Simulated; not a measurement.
# ScRu, PBE: a self-consistent calculation at fixed positions

Program: an electronic-structure code (development build), plane waves with its own PAW datasets. The cell matches entry 1523180 of the Crystallography Open Database, at 0.973 times its volume per atom.

## Input

Lengths are in Å, energies in eV and positions fractional. Keys for the starting density, mixing and convergence are left out.

```yaml
crystal:
  lattice:
    - [3.174347, 0.0, 0.0]
    - [0.0, 3.174347, 0.0]
    - [0.0, 0.0, 3.174347]
  atoms:
    - { symbol: Sc, position: [0.5, 0.5, 0.5] }
    - { symbol: Ru, position: [0.0, 0.0, 0.0] }
kpoints:
  mp_grid: { grid: [6, 6, 6], shift: [0.5, 0.5, 0.5] }
magnetization:
  spin_polarized: false
scf:
  occupations: { method: gaussian, width: 0.179 }
  lower_state_search: "off"
hamiltonian:
  pseudopotentials: { kind: paw }
  xc: pbe
basis:
  ecutwfc: 420
```

## Result

- Free energy: -8015.4046 eV per cell, -4007.7023 eV per atom (its zero depends on the PAW datasets)
- Energy extrapolated to zero smearing: -8015.3768 eV per cell
- Valence electrons: 27
- k-points at the start of the run: 10
- Spin: not polarised

Electrons near each atom are the smooth valence density's integral over a sphere (radii in Å: Sc 1.40, Ru 1.40). The spheres may overlap, only waves up to 11 Å⁻¹ are summed, and the values aren't ionic charges.

| Atom | Electrons |
|---|---|
| Sc 1 | 9.94 |
| Ru 2 | 15.22 |

Long-wave Fourier components of the smooth valence density, as its integral over the cell times exp(-iG·r), in electrons:

| h k l | d, Å | Re | Im |
|---|---|---|---|
| 0 0 1 | 3.174 | 3.51 | 0.00 |
| 0 1 0 | 3.174 | 3.51 | 0.00 |
| 1 0 0 | 3.174 | 3.51 | 0.00 |
| 0 1 1 | 2.245 | 11.6 | 0.00 |
| 0 1 -1 | 2.245 | 11.6 | 0.00 |
| 1 0 1 | 2.245 | 11.6 | 0.00 |
| 1 0 -1 | 2.245 | 11.6 | 0.00 |
| 1 1 0 | 2.245 | 11.6 | 0.00 |
| 1 -1 0 | 2.245 | 11.6 | 0.00 |
| 1 1 1 | 1.833 | 1.34 | 0.00 |
| 1 1 -1 | 1.833 | 1.34 | 0.00 |
| 1 -1 1 | 1.833 | 1.34 | 0.00 |
| 1 -1 -1 | 1.833 | 1.34 | 0.00 |
| 0 0 2 | 1.587 | 6.23 | 0.00 |

This state isn't known to be the ground state.
